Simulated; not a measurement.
# Ba2Ti2O6, r2SCAN +U: a self-consistent calculation at fixed positions

Program: an electronic-structure code (development build), plane waves with its own PAW datasets. The cell matches entry 9015236 of the Crystallography Open Database, at 1.046 times its volume per atom.

## Input

Lengths are in Å, energies in eV and positions fractional. Keys for the starting density, mixing and convergence are left out.

```yaml
crystal:
  lattice:
    - [4.07485349, 4.06369916, 0.0]
    - [0.02226807, 4.07480275, 4.06368901]
    - [4.07485349, 0.01110359, 4.06368901]
  atoms:
    - { symbol: Ba, position: [0.0, 0.0, 0.0] }
    - { symbol: Ba, position: [0.5, 0.5, 0.5] }
    - { symbol: Ti, position: [0.24265, 0.24265, 0.24265] }
    - { symbol: Ti, position: [0.74265, 0.74265, 0.74265] }
    - { symbol: O, position: [0.49955, 0.00925, 0.00925] }
    - { symbol: O, position: [0.99955, 0.50925, 0.50925] }
    - { symbol: O, position: [0.00925, 0.49955, 0.00925] }
    - { symbol: O, position: [0.50925, 0.99955, 0.50925] }
    - { symbol: O, position: [0.00925, 0.00925, 0.49955] }
    - { symbol: O, position: [0.50925, 0.50925, 0.99955] }
kpoints:
  mp_grid: { grid: [4, 4, 4], shift: [0.5, 0.5, 0.5] }
magnetization:
  spin_polarized: false
scf:
  occupations: { method: methfessel_paxton, width: 0.0262 }
hamiltonian:
  pseudopotentials: { kind: paw }
  xc: r2scan
  hubbard:
    projectors: all-electron-ortho-atomic
    sites: [{ species: Ti, l: d, u_eff: 2.99 }]
basis:
  ecutwfc: 500
```

## Result

- Free energy: -20362.4714 eV per cell, -2036.2471 eV per atom (its zero depends on the PAW datasets)
- Energy extrapolated to zero smearing: -20362.4714 eV per cell
- Valence electrons: 80
- k-points at the start of the run: 10
- Spin: not polarised

Electrons near each atom are the smooth valence density's integral over a sphere (radii in Å: Ba 1.40, Ti 1.40, O 0.95). The spheres may overlap, only waves up to 11 Å⁻¹ are summed, and the values aren't ionic charges.

| Atom | Electrons |
|---|---|
| Ba 1 | 7.40 |
| Ba 2 | 7.40 |
| Ti 3 | 11.57 |
| Ti 4 | 11.57 |
| O 5 | 5.74 |
| O 6 | 5.74 |
| O 7 | 5.74 |
| O 8 | 5.74 |
| O 9 | 5.74 |
| O 10 | 5.74 |

Eigenvalues of the Hubbard occupation matrices (for one spin):

- Ti 3 3d: 0.17 0.18 0.18 0.28 0.28
- Ti 4 3d: 0.17 0.18 0.18 0.28 0.28

Long-wave Fourier components of the smooth valence density, as its integral over the cell times exp(-iG·r), in electrons:

| h k l | d, Å | Re | Im |
|---|---|---|---|
| 0 1 1 | 4.064 | -17.0 | -1.69 |
| 1 0 1 | 4.064 | -17.0 | -1.69 |
| 1 1 0 | 4.064 | -17.0 | -1.69 |
| 1 2 1 | 2.877 | 11.1 | 4.68 |
| 2 1 1 | 2.877 | 11.1 | 4.68 |
| 1 1 2 | 2.877 | 11.1 | 4.68 |
| 1 -1 0 | 2.869 | 11.1 | 0.00 |
| 0 1 -1 | 2.869 | 11.1 | 0.00 |
| 1 0 -1 | 2.869 | 11.1 | 0.00 |
| 2 2 2 | 2.353 | 14.6 | -8.31 |
| 0 2 0 | 2.344 | 14.6 | -2.78 |
| 2 0 0 | 2.344 | 14.6 | -2.78 |
| 0 0 2 | 2.344 | 14.6 | -2.78 |
| 0 2 2 | 2.032 | 30.0 | -1.09 |

This state isn't known to be the ground state.
